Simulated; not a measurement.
# Nb7Se16Cr2, PBEsol: a self-consistent calculation at fixed positions

Program: an electronic-structure code (development build), plane waves with its own PAW datasets. The cell is a crystal's, with a point defect. It was generated, and needn't be a real material.

## Input

Lengths are in Å, energies in eV and positions fractional. Keys for the starting density, mixing and convergence are left out.

```yaml
crystal:
  lattice:
    - [-5.195019, 0.059574, 5.227764]
    - [5.166594, -0.017884, 5.199339]
    - [-0.077458, 10.811994, 0.04169]
  atoms:
    - { symbol: Nb, position: [0.981677, 0.77128, 0.385232] }
    - { symbol: Nb, position: [0.197673, 0.978332, 0.597629] }
    - { symbol: Nb, position: [0.673468, 0.505419, 0.096057] }
    - { symbol: Nb, position: [0.294252, 0.503501, 0.100667] }
    - { symbol: Nb, position: [0.807116, 0.005737, 0.586744] }
    - { symbol: Nb, position: [0.992956, 0.207052, 0.398947] }
    - { symbol: Nb, position: [0.492288, 0.711321, 0.920827] }
    - { symbol: Se, position: [0.990786, 0.249285, 0.633534] }
    - { symbol: Se, position: [0.485507, 0.785625, 0.117298] }
    - { symbol: Se, position: [0.239873, 0.51346, 0.864859] }
    - { symbol: Se, position: [0.704383, 0.030088, 0.382665] }
    - { symbol: Se, position: [0.259988, 0.992357, 0.353426] }
    - { symbol: Se, position: [0.774166, 0.514254, 0.86721] }
    - { symbol: Se, position: [0.995791, 0.718015, 0.628742] }
    - { symbol: Se, position: [0.478969, 0.211136, 0.128518] }
    - { symbol: Se, position: [0.983303, 0.263635, 0.151605] }
    - { symbol: Se, position: [0.504405, 0.762716, 0.648766] }
    - { symbol: Se, position: [0.22926, 0.518225, 0.358143] }
    - { symbol: Se, position: [0.723395, 0.990803, 0.869072] }
    - { symbol: Se, position: [0.263717, 0.021863, 0.851743] }
    - { symbol: Se, position: [0.795639, 0.481015, 0.373712] }
    - { symbol: Se, position: [0.977381, 0.740867, 0.130637] }
    - { symbol: Se, position: [0.497612, 0.234391, 0.631051] }
    - { symbol: Cr, position: [0.019481, 0.002234, 0.991021] }
    - { symbol: Cr, position: [0.476514, 0.527767, 0.514403] }
kpoints:
  mp_grid: { grid: [3, 3, 2], shift: [0.0, 0.0, 0.0] }
magnetization:
  spin_polarized: false
scf:
  occupations: { method: fermi_dirac, width: 0.0252 }
  lower_state_search: "off"
hamiltonian:
  pseudopotentials: { kind: paw }
  xc: pbesol
basis:
  ecutwfc: 420
```

## Result

- Free energy: -124962.8110 eV per cell, -4998.5124 eV per atom (its zero depends on the PAW datasets)
- Energy extrapolated to zero smearing: -124962.7709 eV per cell
- Valence electrons: 375
- k-points at the start of the run: 10
- Spin: not polarised

Electrons near each atom are the smooth valence density's integral over a sphere (radii in Å: Nb 1.40, Se 1.40, Cr 1.40). The spheres may overlap, only waves up to 11 Å⁻¹ are summed, and the values aren't ionic charges.

| Atom | Electrons |
|---|---|
| Nb 1 | 11.29 |
| Nb 2 | 11.34 |
| Nb 3 | 11.36 |
| Nb 4 | 11.35 |
| Nb 5 | 11.65 |
| Nb 6 | 11.49 |
| Nb 7 | 11.73 |
| Se 8 | 15.33 |
| Se 9 | 15.54 |
| Se 10 | 15.03 |
| Se 11 | 15.22 |
| Se 12 | 15.07 |
| Se 13 | 14.93 |
| Se 14 | 15.14 |
| Se 15 | 14.99 |
| Se 16 | 14.98 |
| Se 17 | 15.08 |
| Se 18 | 15.09 |
| Se 19 | 14.86 |
| Se 20 | 14.98 |
| Se 21 | 15.13 |
| Se 22 | 15.02 |
| Se 23 | 14.88 |
| Cr 24 | 13.13 |
| Cr 25 | 13.16 |

Long-wave Fourier components of the smooth valence density, as its integral over the cell times exp(-iG·r), in electrons:

| h k l | d, Å | Re | Im |
|---|---|---|---|
| 0 0 1 | 10.811 | -8.75 | -6.22 |
| 1 0 0 | 7.369 | 11.0 | -2.70 |
| 0 1 0 | 7.330 | 6.21 | 14.2 |
| 1 0 1 | 6.135 | -20.2 | -19.2 |
| 0 1 -1 | 6.080 | -5.02 | -4.65 |
| 0 1 1 | 6.053 | -23.1 | 30.6 |
| 1 0 -1 | 6.045 | -17.7 | 10.7 |
| 0 0 2 | 5.405 | 23.2 | -10.4 |
| 1 1 0 | 5.213 | 18.2 | -11.1 |
| 1 -1 0 | 5.180 | 10.2 | 11.6 |
| 1 1 1 | 4.710 | -0.84 | -10.3 |
| 1 -1 1 | 4.699 | 2.00 | 12.8 |
| 1 1 -1 | 4.682 | -13.4 | -10.7 |
| 1 -1 -1 | 4.645 | 13.2 | -4.75 |

This state isn't known to be the ground state.
